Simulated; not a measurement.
# Nd2Ni2K2O6, a composed functional: a self-consistent calculation at fixed positions

Program: an electronic-structure code (development build), plane waves with its own PAW datasets. The cell is a known structure type with other elements put in, at an estimated volume. It was generated, and needn't be a real material.

## Input

Lengths are in Å, energies in eV and positions fractional. Keys for the starting density, mixing and convergence are left out.

```yaml
crystal:
  lattice:
    - [0.0, 3.89963207, 0.0]
    - [6.53387399, -1.94981604, 0.0]
    - [1.90313952, 0.0, -7.02508173]
  atoms:
    - { symbol: Nd, position: [0.65052, 0.30104, 0.91897] }
    - { symbol: Nd, position: [0.34948, 0.69896, 0.08103] }
    - { symbol: Ni, position: [0.00665, 0.0133, 0.22254] }
    - { symbol: Ni, position: [0.99335, 0.9867, 0.77746] }
    - { symbol: K, position: [0.35751, 0.71502, 0.56441] }
    - { symbol: K, position: [0.64249, 0.28498, 0.43559] }
    - { symbol: O, position: [0.8322, 0.6644, 0.867] }
    - { symbol: O, position: [0.1678, 0.3356, 0.133] }
    - { symbol: O, position: [0.4938, 0.9876, 0.8011] }
    - { symbol: O, position: [0.5062, 0.0124, 0.1989] }
    - { symbol: O, position: [0.1515, 0.303, 0.7199] }
    - { symbol: O, position: [0.8485, 0.697, 0.2801] }
kpoints:
  mp_grid: { grid: [5, 3, 3], shift: [0.0, 0.5, 0.5] }
magnetization:
  spin_polarized: false
scf:
  occupations: { method: fermi_dirac }
  lower_state_search: "off"
hamiltonian:
  pseudopotentials: { kind: paw }
  xc:
    exchange: { pbe: { weight: 1.0, kappa: 0.608, mu: 0.1045 } }
    correlation: pbe
basis:
  ecutwfc: 420
```

## Result

- Free energy: -32348.3631 eV per cell, -2695.6969 eV per atom (its zero depends on the PAW datasets)
- Energy extrapolated to zero smearing: -32347.7823 eV per cell
- Valence electrons: 118
- k-points at the start of the run: 23
- Spin: not polarised

Electrons near each atom are the smooth valence density's integral over a sphere (radii in Å: Nd 1.40, Ni 1.38, K 1.40, O 0.95). The spheres may overlap, only waves up to 11 Å⁻¹ are summed, and the values aren't ionic charges.

| Atom | Electrons |
|---|---|
| Nd 1 | 11.58 |
| Nd 2 | 11.58 |
| Ni 3 | 17.90 |
| Ni 4 | 17.90 |
| K 5 | 7.89 |
| K 6 | 7.89 |
| O 7 | 5.58 |
| O 8 | 5.58 |
| O 9 | 5.62 |
| O 10 | 5.62 |
| O 11 | 5.57 |
| O 12 | 5.57 |

Long-wave Fourier components of the smooth valence density, as its integral over the cell times exp(-iG·r), in electrons:

| h k l | d, Å | Re | Im |
|---|---|---|---|
| 0 0 1 | 7.025 | 21.2 | 0.00 |
| 0 1 0 | 6.307 | 24.6 | 0.00 |
| 0 1 1 | 5.455 | 7.04 | 0.00 |
| 0 1 -1 | 4.181 | -0.12 | 0.00 |
| 1 0 0 | 3.726 | 13.2 | 0.00 |
| 1 -1 0 | 3.726 | 13.2 | 0.00 |
| 0 0 2 | 3.513 | -28.9 | 0.00 |
| 0 1 2 | 3.480 | -27.9 | 0.00 |
| 1 0 1 | 3.402 | 1.00 | 0.00 |
| 1 -1 -1 | 3.402 | 1.00 | 0.00 |
| 0 2 1 | 3.207 | -2.75 | 0.00 |
| 1 -1 1 | 3.191 | 4.42 | 0.00 |
| 1 0 -1 | 3.191 | 4.42 | 0.00 |
| 0 2 0 | 3.153 | 4.00 | 0.00 |

This state isn't known to be the ground state.
